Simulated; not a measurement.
# Sr2CrBiO2, a composed functional: a self-consistent calculation at fixed positions

Program: an electronic-structure code (development build), plane waves with its own PAW datasets. The cell is a known structure type with other elements put in, at an estimated volume. It was generated, and needn't be a real material.

## Input

Lengths are in Å, energies in eV and positions fractional. Keys for the starting density, mixing and convergence are left out.

```yaml
crystal:
  lattice:
    - [1.98707163, 3.44170525, 0.0]
    - [-1.98707163, 3.44170525, 0.0]
    - [-1.98707163, 1.14723179, 9.38704774]
  atoms:
    - { symbol: Sr, position: [0.7467, 0.5066, 0.2401], spin: 0.0 }
    - { symbol: Sr, position: [0.2533, 0.4934, 0.7599], spin: 0.0 }
    - { symbol: Cr, position: [0.5, 0.0, 0.5], spin: 3.0 }
    - { symbol: Bi, position: [0.0, 0.0, 0.0], spin: 0.0 }
    - { symbol: O, position: [0.436, 0.128, 0.308], spin: 0.0 }
    - { symbol: O, position: [0.564, 0.872, 0.692], spin: 0.0 }
kpoints:
  mp_grid: { grid: [3, 3, 1], shift: [0, 0, 0] }
magnetization:
  spin_polarized: true
scf:
  occupations: { method: fermi_dirac }
hamiltonian:
  pseudopotentials: { kind: paw }
  xc:
    exchange: pbe
    correlation: pbe
    exx: { coeff: 0.367, omega: 0.177 }
basis:
  ecutwfc: 420
```

## Result

The hybrid ran on the mesh above. Its free energy and density were then corrected to a 5×5×2 mesh, by adding the change that a PBE run showed between the two meshes.

- Free energy: -24012.7367 eV per cell, -4002.1228 eV per atom (its zero depends on the PAW datasets)
- Valence electrons: 61
- k-points at the start of the run: 4
- Spin: collinear
- Total spin moment of the cell: about 3.2 μB

Electrons near each atom are the smooth valence density's integral over a sphere (radii in Å: Sr 1.40, Cr 1.40, Bi 1.40, O 0.95). The spheres may overlap, only waves up to 11 Å⁻¹ are summed, and the values aren't ionic charges. The spin moments are the program's own, from other spheres that don't overlap.

| Atom | Electrons | Spin moment, μB |
|---|---|---|
| Sr 1 | 8.20 | 0.00 |
| Sr 2 | 8.20 | 0.00 |
| Cr 3 | 13.86 | 2.47 |
| Bi 4 | 12.95 | 0.00 |
| O 5 | 5.80 | -0.04 |
| O 6 | 5.80 | -0.04 |

Long-wave Fourier components of the smooth valence density, as its integral over the cell times exp(-iG·r), in electrons:

| h k l | d, Å | Re | Im |
|---|---|---|---|
| 0 0 1 | 9.387 | -2.41 | 0.00 |
| 0 0 2 | 4.694 | 0.82 | 0.00 |
| 0 1 1 | 3.416 | -10.3 | 0.00 |
| 1 0 0 | 3.416 | -10.3 | 0.00 |
| 1 1 0 | 3.416 | -10.3 | 0.00 |
| 0 1 0 | 3.343 | 15.0 | 0.00 |
| 1 0 -1 | 3.343 | 15.1 | 0.00 |
| 1 1 1 | 3.343 | 15.1 | 0.00 |
| 0 0 3 | 3.129 | 5.00 | 0.00 |
| 1 0 1 | 3.092 | 26.9 | 0.00 |
| 0 1 2 | 3.092 | 26.9 | 0.00 |
| 1 1 -1 | 3.092 | 26.9 | 0.00 |
| 0 1 -1 | 2.937 | 1.52 | 0.00 |
| 1 0 -2 | 2.937 | 1.48 | 0.00 |

This state isn't known to be the ground state.
